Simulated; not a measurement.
# La2Ni2Ga4, a composed functional: a self-consistent calculation at fixed positions

Program: an electronic-structure code (development build), plane waves with its own PAW datasets. The cell is a known structure type with other elements put in, then strained and with its atoms displaced. It was generated, and needn't be a real material.

## Input

Lengths are in Å, energies in eV and positions fractional. Keys for the starting density, mixing and convergence are left out.

```yaml
crystal:
  lattice:
    - [4.178272, 0.030131, -0.023666]
    - [2.050657, -5.165411, 0.039649]
    - [0.040587, 0.069139, -6.989481]
  atoms:
    - { symbol: La, position: [0.464964, 0.105538, 0.258337] }
    - { symbol: La, position: [0.608187, 0.866259, 0.767168] }
    - { symbol: Ni, position: [0.270724, 0.450134, 0.739431] }
    - { symbol: Ni, position: [0.718558, 0.58811, 0.2504] }
    - { symbol: Ga, position: [0.162952, 0.665391, 0.43422] }
    - { symbol: Ga, position: [0.822696, 0.32626, 0.938085] }
    - { symbol: Ga, position: [0.824418, 0.32774, 0.576024] }
    - { symbol: Ga, position: [0.172806, 0.686897, 0.053233] }
kpoints:
  mp_grid: { grid: [3, 2, 2], shift: [0, 0, 0] }
magnetization:
  spin_polarized: false
scf:
  occupations: { method: fermi_dirac }
hamiltonian:
  pseudopotentials: { kind: paw }
  xc: { exchange: pbe, correlation: pbe, exx: { coeff: 0.131 } }
basis:
  ecutwfc: 420
```

## Result

The hybrid ran on the mesh above. Its free energy and density were then corrected to a 5×4×3 mesh, by adding the change that a PBE run showed between the two meshes.

- Free energy: -39318.4287 eV per cell, -4914.8036 eV per atom (its zero depends on the PAW datasets)
- Valence electrons: 110
- k-points at the start of the run: 8
- Spin: not polarised

Electrons near each atom are the smooth valence density's integral over a sphere (radii in Å: La 1.40, Ni 1.38, Ga 1.40). The spheres may overlap, only waves up to 11 Å⁻¹ are summed, and the values aren't ionic charges.

| Atom | Electrons |
|---|---|
| La 1 | 8.25 |
| La 2 | 8.32 |
| Ni 3 | 17.92 |
| Ni 4 | 17.88 |
| Ga 5 | 12.22 |
| Ga 6 | 12.19 |
| Ga 7 | 12.22 |
| Ga 8 | 12.22 |

Long-wave Fourier components of the smooth valence density, as its integral over the cell times exp(-iG·r), in electrons:

| h k l | d, Å | Re | Im |
|---|---|---|---|
| 0 0 1 | 6.988 | 0.11 | 1.26 |
| 0 1 0 | 5.179 | -39.1 | 4.71 |
| 0 1 -1 | 4.201 | -17.0 | 4.47 |
| 0 1 1 | 4.122 | 21.3 | -1.45 |
| 1 0 0 | 3.894 | 4.38 | 2.76 |
| 1 1 0 | 3.855 | 4.66 | 2.58 |
| 0 0 2 | 3.494 | -12.0 | -0.23 |
| 1 0 1 | 3.428 | 10.7 | 3.26 |
| 1 1 1 | 3.380 | -10.6 | 0.86 |
| 1 0 -1 | 3.376 | -11.3 | -0.92 |
| 1 1 -1 | 3.371 | 14.3 | -4.97 |
| 0 1 -2 | 2.923 | 10.1 | -3.82 |
| 0 1 2 | 2.870 | 5.33 | -0.14 |
| 1 -1 0 | 2.681 | -21.8 | 1.67 |

This state isn't known to be the ground state.
